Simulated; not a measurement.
# F6Rb2KCr, r2SCAN: a self-consistent calculation at fixed positions

Program: an electronic-structure code (development build), plane waves with its own PAW datasets. The cell is a slab in vacuum. It was generated, and needn't be a real material.

## Input

Lengths are in Å, energies in eV and positions fractional. Keys for the starting density, mixing and convergence are left out.

```yaml
crystal:
  lattice:
    - [6.223098, 0.0, 0.0]
    - [-0.008446, 6.236693, 0.0]
    - [0.0, 0.0, 19.54480631]
  atoms:
    - { symbol: F, position: [0.094374, 0.118981, 0.43489815] }
    - { symbol: F, position: [0.815881, 0.410709, 0.55715446] }
    - { symbol: F, position: [0.605497, 0.623922, 0.46757191] }
    - { symbol: F, position: [0.379668, 0.828568, 0.56178942] }
    - { symbol: F, position: [0.820739, 0.823577, 0.56288156] }
    - { symbol: F, position: [0.408298, 0.381067, 0.56510186] }
    - { symbol: Rb, position: [0.591221, 0.09438, 0.4430236] }
    - { symbol: Rb, position: [0.096291, 0.63102, 0.44587254] }
    - { symbol: K, position: [0.127278, 0.109525, 0.55918922] }
    - { symbol: Cr, position: [0.581699, 0.617083, 0.56486603] }
kpoints:
  mp_grid: { grid: [3, 3, 1], shift: [0.5, 0.0, 0.0] }
magnetization:
  spin_polarized: true
scf:
  occupations: { method: gaussian, width: 0.0521 }
hamiltonian:
  pseudopotentials: { kind: paw }
  xc: r2scan
efield:
  axis: 3
  dipole_correction: true
  amplitude: 0.017
basis:
  ecutwfc: 500
```

## Result

- Free energy: -16350.4474 eV per cell, -1635.0447 eV per atom (its zero depends on the PAW datasets)
- Energy extrapolated to zero smearing: -16350.4474 eV per cell
- Valence electrons: 83
- k-points at the start of the run: 5
- Spin: collinear
- Total spin moment of the cell: about 3.0 μB

Electrons near each atom are the smooth valence density's integral over a sphere (radii in Å: F 0.96, Rb 1.40, K 1.40, Cr 1.40). The spheres may overlap, only waves up to 11 Å⁻¹ are summed, and the values aren't ionic charges. The spin moments are the program's own, from other spheres that don't overlap.

| Atom | Electrons | Spin moment, μB |
|---|---|---|
| F 1 | 6.69 | 0.00 |
| F 2 | 6.73 | 0.01 |
| F 3 | 6.72 | 0.00 |
| F 4 | 6.78 | 0.04 |
| F 5 | 6.72 | 0.02 |
| F 6 | 6.77 | 0.04 |
| Rb 7 | 7.43 | 0.00 |
| Rb 8 | 7.43 | 0.00 |
| K 9 | 7.92 | 0.00 |
| Cr 10 | 14.16 | 2.31 |

Long-wave Fourier components of the smooth valence density, as its integral over the cell times exp(-iG·r), in electrons:

| h k l | d, Å | Re | Im |
|---|---|---|---|
| 0 0 1 | 19.545 | -76.6 | 9.14 |
| 0 0 2 | 9.772 | 58.8 | -16.4 |
| 0 0 3 | 6.515 | -33.7 | 20.4 |
| 0 1 0 | 6.237 | -6.31 | 8.43 |
| 1 0 0 | 6.223 | -9.89 | 4.74 |
| 0 1 1 | 5.941 | 2.56 | -12.5 |
| 0 1 -1 | 5.941 | 9.64 | -3.46 |
| 1 0 1 | 5.930 | 6.80 | -9.95 |
| 1 0 -1 | 5.930 | 11.7 | 0.71 |
| 0 1 2 | 5.257 | 0.75 | 14.8 |
| 0 1 -2 | 5.257 | -11.7 | -1.23 |
| 1 0 2 | 5.249 | -3.11 | 13.7 |
| 1 0 -2 | 5.249 | -11.9 | -5.16 |
| 0 0 4 | 4.886 | 6.70 | -20.5 |

This state isn't known to be the ground state.
